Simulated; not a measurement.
# NiF5Cu, PBE +U: a self-consistent calculation at fixed positions

Program: an electronic-structure code (development build), plane waves with its own PAW datasets. The cell is a known structure type with other elements put in, then strained and with its atoms displaced. It was generated, and needn't be a real material.

## Input

Lengths are in Å, energies in eV and positions fractional. Keys for the starting density, mixing and convergence are left out.

```yaml
crystal:
  lattice:
    - [5.445137, 0.00286, -0.281453]
    - [0.034194, 5.114379, -0.06255]
    - [-0.73389, -1.190638, 3.521645]
  atoms:
    - { symbol: Ni, position: [0.977964, 0.998813, 0.978843], spin: 2.0 }
    - { symbol: F, position: [0.131697, 0.268572, 0.823495], spin: 0.0 }
    - { symbol: F, position: [0.867644, 0.730575, 0.220804], spin: 0.0 }
    - { symbol: F, position: [0.495996, 0.496437, 0.502252], spin: 0.0 }
    - { symbol: F, position: [0.682698, 0.152912, 0.900724], spin: 0.0 }
    - { symbol: F, position: [0.311764, 0.870521, 0.112545], spin: 0.0 }
    - { symbol: Cu, position: [0.515215, 0.512881, 0.011995], spin: 1.0 }
kpoints:
  mp_grid: { grid: [4, 4, 5], shift: [0.5, 0.5, 0.5] }
magnetization:
  spin_polarized: true
scf:
  occupations: { method: fermi_dirac }
hamiltonian:
  pseudopotentials: { kind: paw }
  xc: pbe
  hubbard:
    projectors: all-electron-ortho-atomic
    sites:
      - { species: Cu, l: d, u_eff: 3.69 }
      - { species: Ni, l: d, u_eff: 4.27 }
    double_counting: amf
basis:
  ecutwfc: 420
```

## Result

- Free energy: -16504.9368 eV per cell, -2357.8481 eV per atom (its zero depends on the PAW datasets)
- Energy extrapolated to zero smearing: -16504.9281 eV per cell
- Valence electrons: 72
- k-points at the start of the run: 40
- Spin: collinear
- Total spin moment of the cell: about 2.0 μB

Electrons near each atom are the smooth valence density's integral over a sphere (radii in Å: Ni 1.38, F 0.96, Cu 1.40). The spheres may overlap, only waves up to 11 Å⁻¹ are summed, and the values aren't ionic charges. The spin moments are the program's own, from other spheres that don't overlap.

| Atom | Electrons | Spin moment, μB |
|---|---|---|
| Ni 1 | 17.51 | 1.00 |
| F 2 | 6.63 | 0.00 |
| F 3 | 6.65 | 0.01 |
| F 4 | 6.72 | 0.06 |
| F 5 | 6.72 | 0.00 |
| F 6 | 6.65 | -0.01 |
| Cu 7 | 18.57 | 0.76 |

Long-wave Fourier components of the smooth valence density, as its integral over the cell times exp(-iG·r), in electrons:

| h k l | d, Å | Re | Im |
|---|---|---|---|
| 1 0 0 | 5.275 | -4.07 | 3.50 |
| 0 1 0 | 4.819 | -0.87 | 0.71 |
| 1 -1 0 | 3.704 | 31.9 | 0.60 |
| 0 0 1 | 3.465 | 36.0 | -0.10 |
| 1 1 0 | 3.428 | 30.4 | -0.71 |
| 0 1 -1 | 3.405 | -6.42 | -3.07 |
| 1 0 -1 | 3.305 | 2.18 | 0.00 |
| 1 1 -1 | 3.153 | 23.5 | -3.13 |
| 2 0 0 | 2.638 | 22.3 | 0.84 |
| 1 -1 1 | 2.637 | 5.87 | 2.35 |
| 1 0 1 | 2.609 | 4.12 | 4.65 |
| 0 1 1 | 2.451 | 21.7 | 1.50 |
| 1 -1 -1 | 2.435 | 23.2 | 1.18 |
| 2 0 -1 | 2.413 | 1.30 | -2.15 |

This state isn't known to be the ground state.
